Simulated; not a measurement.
# Fe4Ru2O8, PBE +U: a self-consistent calculation at fixed positions

Program: an electronic-structure code (development build), plane waves with its own PAW datasets. The cell is a known structure type with other elements put in, at an estimated volume. It was generated, and needn't be a real material.

## Input

Lengths are in Å, energies in eV and positions fractional. Keys for the starting density, mixing and convergence are left out.

```yaml
crystal:
  lattice:
    - [0.0, 3.99313053, 3.99313053]
    - [3.99313053, 0.0, 3.99313053]
    - [3.99313053, 3.99313053, 0.0]
  atoms:
    - { symbol: Fe, position: [0.5, 0.5, 0.5], spin: 4.0 }
    - { symbol: Fe, position: [0.0, 0.5, 0.5], spin: 4.0 }
    - { symbol: Fe, position: [0.5, 0.5, 0.0], spin: 4.0 }
    - { symbol: Fe, position: [0.5, 0.0, 0.5], spin: 4.0 }
    - { symbol: Ru, position: [0.125, 0.125, 0.125], spin: -2.0 }
    - { symbol: Ru, position: [0.875, 0.875, 0.875], spin: -2.0 }
    - { symbol: O, position: [0.2435, 0.2435, 0.2435] }
    - { symbol: O, position: [0.2305, 0.7565, 0.7565] }
    - { symbol: O, position: [0.2435, 0.2435, 0.7695] }
    - { symbol: O, position: [0.7565, 0.2305, 0.7565] }
    - { symbol: O, position: [0.7695, 0.2435, 0.2435] }
    - { symbol: O, position: [0.7565, 0.7565, 0.7565] }
    - { symbol: O, position: [0.2435, 0.7695, 0.2435] }
    - { symbol: O, position: [0.7565, 0.7565, 0.2305] }
kpoints:
  mp_grid: { grid: [4, 4, 4], shift: [0.0, 0.0, 0.0] }
magnetization:
  spin_polarized: true
scf:
  occupations: { method: fermi_dirac }
hamiltonian:
  pseudopotentials: { kind: paw }
  xc: pbe
  hubbard:
    projectors: all-electron-ortho-atomic
    sites:
      - { species: Fe, l: d, u_eff: 3.48 }
      - { species: Ru, l: d, u_eff: 2.8 }
basis:
  ecutwfc: 420
```

## Result

- Free energy: -34187.3495 eV per cell, -2441.9535 eV per atom (its zero depends on the PAW datasets)
- Energy extrapolated to zero smearing: -34187.3375 eV per cell
- Valence electrons: 144
- k-points at the start of the run: 36 (the crystal's symmetry wasn't imposed)
- Spin: collinear
- Total spin moment of the cell: about 0.0 μB

Electrons near each atom are the smooth valence density's integral over a sphere (radii in Å: Fe 1.40, Ru 1.40, O 0.95). The spheres may overlap, only waves up to 11 Å⁻¹ are summed, and the values aren't ionic charges. The spin moments are the program's own, from other spheres that don't overlap.

| Atom | Electrons | Spin moment, μB |
|---|---|---|
| Fe 1 | 16.01 | -3.19 |
| Fe 2 | 16.01 | 3.19 |
| Fe 3 | 16.01 | -3.19 |
| Fe 4 | 16.01 | 3.19 |
| Ru 5 | 18.79 | 0.00 |
| Ru 6 | 18.79 | 0.00 |
| O 7 | 6.06 | 0.04 |
| O 8 | 6.06 | -0.04 |
| O 9 | 6.06 | 0.04 |
| O 10 | 6.06 | -0.04 |
| O 11 | 6.06 | -0.04 |
| O 12 | 6.06 | 0.04 |
| O 13 | 6.06 | -0.04 |
| O 14 | 6.06 | 0.04 |

Long-wave Fourier components of the smooth valence density, as its integral over the cell times exp(-iG·r), in electrons:

| h k l | d, Å | Re | Im |
|---|---|---|---|
| 0 0 1 | 4.611 | -6.89 | 0.00 |
| 0 1 0 | 4.611 | -6.89 | 0.00 |
| 1 0 0 | 4.611 | -6.89 | 0.00 |
| 1 1 1 | 4.611 | 6.89 | 0.00 |
| 0 1 -1 | 2.824 | 18.5 | 0.00 |
| 1 0 -1 | 2.824 | 18.5 | 0.00 |
| 1 1 2 | 2.824 | -18.5 | 0.00 |
| 1 2 1 | 2.824 | -18.5 | 0.00 |
| 1 -1 0 | 2.824 | 18.5 | 0.00 |
| 2 1 1 | 2.824 | -18.5 | 0.00 |
| 0 1 2 | 2.408 | -31.2 | 0.00 |
| 0 2 1 | 2.408 | -31.2 | 0.00 |
| 1 0 2 | 2.408 | -31.2 | 0.00 |
| 1 1 -1 | 2.408 | 31.2 | 0.00 |

This state isn't known to be the ground state.
